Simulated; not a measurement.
# H4ReSi4, a composed functional: a self-consistent calculation at fixed positions

Program: an electronic-structure code (development build), plane waves with its own PAW datasets. The cell is a crystal's, with a point defect. It was generated, and needn't be a real material.

## Input

Lengths are in Å, energies in eV and positions fractional. Keys for the starting density, mixing and convergence are left out.

```yaml
crystal:
  lattice:
    - [5.954587, -0.002748, 0.008087]
    - [-0.002748, 6.118787, -0.069473]
    - [0.004373, -0.037564, 3.24328]
  atoms:
    - { symbol: H, position: [0.196061, 0.686002, 0.53431] }
    - { symbol: H, position: [0.30163, 0.191245, 0.53369] }
    - { symbol: H, position: [0.842568, 0.326146, 0.498971] }
    - { symbol: H, position: [0.685236, 0.803844, 0.49578] }
    - { symbol: Re, position: [0.002115, 0.99538, 0.025369] }
    - { symbol: Si, position: [0.394136, 0.883692, 0.99633] }
    - { symbol: Si, position: [0.103557, 0.386942, 0.005259] }
    - { symbol: Si, position: [0.605867, 0.138332, 0.971734] }
    - { symbol: Si, position: [0.896329, 0.606247, 0.007699] }
kpoints:
  mp_grid: { grid: [3, 3, 6], shift: [0.5, 0.0, 0.5] }
magnetization:
  spin_polarized: false
scf:
  occupations: { method: fermi_dirac }
  lower_state_search: "off"
hamiltonian:
  pseudopotentials: { kind: paw }
  xc: { exchange: { rpw86: 0.78, slater: 0.22 }, correlation: pbe }
total_charge: -2
basis:
  ecutwfc: 420
```

## Result

- Free energy: -13428.8527 eV per cell, -1492.0947 eV per atom (its zero depends on the PAW datasets)
- Energy extrapolated to zero smearing: -13428.7883 eV per cell
- Valence electrons: 37
- k-points at the start of the run: 27
- Spin: not polarised

Electrons near each atom are the smooth valence density's integral over a sphere (radii in Å: H 0.66, Re 1.40, Si 1.40). The spheres may overlap, only waves up to 11 Å⁻¹ are summed, and the values aren't ionic charges.

| Atom | Electrons |
|---|---|
| H 1 | 0.52 |
| H 2 | 0.53 |
| H 3 | 0.53 |
| H 4 | 0.52 |
| Re 5 | 13.81 |
| Si 6 | 3.72 |
| Si 7 | 3.95 |
| Si 8 | 3.65 |
| Si 9 | 3.94 |

Long-wave Fourier components of the smooth valence density, as its integral over the cell times exp(-iG·r), in electrons:

| h k l | d, Å | Re | Im |
|---|---|---|---|
| 0 1 0 | 6.118 | 12.3 | 0.03 |
| 1 0 0 | 5.955 | 13.0 | -0.29 |
| 1 -1 0 | 4.269 | 5.34 | -0.58 |
| 1 1 0 | 4.265 | 5.61 | -0.13 |
| 0 0 1 | 3.243 | 11.6 | -0.99 |
| 0 2 0 | 3.059 | 7.13 | 0.55 |
| 2 0 0 | 2.977 | 7.74 | -0.12 |
| 0 1 -1 | 2.893 | 7.64 | 1.12 |
| 1 0 1 | 2.851 | 7.92 | -1.49 |
| 1 0 -1 | 2.845 | 7.58 | 1.37 |
| 0 1 1 | 2.838 | 7.83 | -0.97 |
| 1 -2 0 | 2.722 | 7.27 | -0.66 |
| 1 2 0 | 2.720 | 7.79 | 0.43 |
| 2 -1 0 | 2.678 | 7.18 | -0.27 |

This state isn't known to be the ground state.
